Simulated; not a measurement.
# C4W2, PBEsol: a self-consistent calculation at fixed positions

Program: an electronic-structure code (development build), plane waves with its own PAW datasets. The cell is a known structure type with other elements put in, at an estimated volume. It was generated, and needn't be a real material.

## Input

Lengths are in Å, energies in eV and positions fractional. Keys for the starting density, mixing and convergence are left out.

```yaml
crystal:
  lattice:
    - [2.630086, 0.0, 0.0]
    - [1.315043, -4.637034, 0.0]
    - [0.0, 0.0, -4.132815]
  atoms:
    - { symbol: C, position: [0.4299, 0.1402, 0.8833] }
    - { symbol: C, position: [0.5701, 0.8598, 0.3833] }
    - { symbol: C, position: [0.298, 0.404, 0.1997] }
    - { symbol: C, position: [0.702, 0.596, 0.6997] }
    - { symbol: W, position: [0.09314, 0.81372, 0.0], spin: 1, spin_axis: [-0.92503, 0.27, -0.26724] }
    - { symbol: W, position: [0.90686, 0.18628, 0.5], spin: 1, spin_axis: [-0.90308, -0.22481, 0.36593] }
kpoints:
  mp_grid: { grid: [7, 4, 4], shift: [0.5, 0.5, 0.0] }
magnetization:
  noncollinear: true
  spin_orbit: false
scf:
  occupations: { method: fermi_dirac }
hamiltonian:
  pseudopotentials: { kind: paw }
  xc: pbesol
basis:
  ecutwfc: 420
```

## Result

- Free energy: -21492.0655 eV per cell, -3582.0109 eV per atom (its zero depends on the PAW datasets)
- Energy extrapolated to zero smearing: -21492.0257 eV per cell
- Valence electrons: 44
- k-points at the start of the run: 42
- Spin: spinor wavefunctions, with every site's spin moment under 0.01 μB

Electrons near each atom are the smooth valence density's integral over a sphere (radii in Å: C 1.06, W 1.40). The spheres may overlap, only waves up to 11 Å⁻¹ are summed, and the values aren't ionic charges.

| Atom | Electrons |
|---|---|
| C 1 | 4.24 |
| C 2 | 4.24 |
| C 3 | 3.98 |
| C 4 | 3.98 |
| W 5 | 13.84 |
| W 6 | 13.84 |

Long-wave Fourier components of the smooth valence density, as its integral over the cell times exp(-iG·r), in electrons:

| h k l | d, Å | Re | Im |
|---|---|---|---|
| 0 1 0 | 4.637 | 6.91 | 0.00 |
| 0 1 1 | 3.085 | -0.02 | 10.5 |
| 0 1 -1 | 3.085 | 0.02 | 10.5 |
| 1 0 0 | 2.530 | 5.30 | 0.00 |
| 1 1 0 | 2.530 | 5.30 | 0.00 |
| 0 2 0 | 2.318 | -6.51 | 0.00 |
| 1 0 1 | 2.158 | -1.76 | -6.72 |
| 1 0 -1 | 2.158 | 1.76 | -6.72 |
| 1 1 1 | 2.158 | 1.76 | 6.72 |
| 1 1 -1 | 2.158 | -1.76 | 6.72 |
| 0 0 2 | 2.066 | 6.47 | 1.27 |
| 0 2 1 | 2.022 | 4.04 | 4.63 |
| 0 2 -1 | 2.022 | -4.04 | 4.63 |
| 1 2 0 | 2.003 | -0.25 | 0.00 |

This state isn't known to be the ground state.
